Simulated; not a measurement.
# La3Pb, a composed functional: a self-consistent calculation at fixed positions

Program: an electronic-structure code (development build), plane waves with its own PAW datasets. The cell is a known structure type with other elements put in, at an estimated volume. It was generated, and needn't be a real material.

## Input

Lengths are in Å, energies in eV and positions fractional. Keys for the starting density, mixing and convergence are left out.

```yaml
crystal:
  lattice:
    - [5.203721, 0.0, 0.0]
    - [0.0, 5.203721, 0.0]
    - [0.0, 0.0, 5.203721]
  atoms:
    - { symbol: La, position: [0.0, 0.5, 0.5] }
    - { symbol: La, position: [0.5, 0.0, 0.5] }
    - { symbol: La, position: [0.5, 0.5, 0.0] }
    - { symbol: Pb, position: [0.0, 0.0, 0.0] }
kpoints:
  mp_grid: { grid: [4, 4, 4], shift: [0.0, 0.0, 0.0] }
magnetization:
  spin_polarized: false
scf:
  occupations: { method: fermi_dirac }
  lower_state_search: "off"
hamiltonian:
  pseudopotentials: { kind: paw }
  xc:
    exchange: { pbe: { weight: 1.0, kappa: 1.263, mu: 0.1968 } }
    correlation: pbe
basis:
  ecutwfc: 420
```

## Result

- Free energy: -30577.0235 eV per cell, -7644.2559 eV per atom (its zero depends on the PAW datasets)
- Energy extrapolated to zero smearing: -30576.9155 eV per cell
- Valence electrons: 47
- k-points at the start of the run: 10
- Spin: not polarised

Electrons near each atom are the smooth valence density's integral over a sphere (radii in Å: La 1.40, Pb 1.40). The spheres may overlap, only waves up to 11 Å⁻¹ are summed, and the values aren't ionic charges.

| Atom | Electrons |
|---|---|
| La 1 | 8.25 |
| La 2 | 8.25 |
| La 3 | 8.25 |
| Pb 4 | 12.06 |

Long-wave Fourier components of the smooth valence density, as its integral over the cell times exp(-iG·r), in electrons:

| h k l | d, Å | Re | Im |
|---|---|---|---|
| 0 0 1 | 5.204 | 3.59 | 0.00 |
| 0 1 0 | 5.204 | 3.59 | 0.00 |
| 1 0 0 | 5.204 | 3.59 | 0.00 |
| 0 1 1 | 3.680 | 3.78 | 0.00 |
| 0 1 -1 | 3.680 | 3.78 | 0.00 |
| 1 0 1 | 3.680 | 3.78 | 0.00 |
| 1 0 -1 | 3.680 | 3.78 | 0.00 |
| 1 1 0 | 3.680 | 3.78 | 0.00 |
| 1 -1 0 | 3.680 | 3.78 | 0.00 |
| 1 1 1 | 3.004 | 19.3 | 0.00 |
| 1 1 -1 | 3.004 | 19.3 | 0.00 |
| 1 -1 1 | 3.004 | 19.3 | 0.00 |
| 1 -1 -1 | 3.004 | 19.3 | 0.00 |
| 0 0 2 | 2.602 | 15.3 | 0.00 |

This state isn't known to be the ground state.
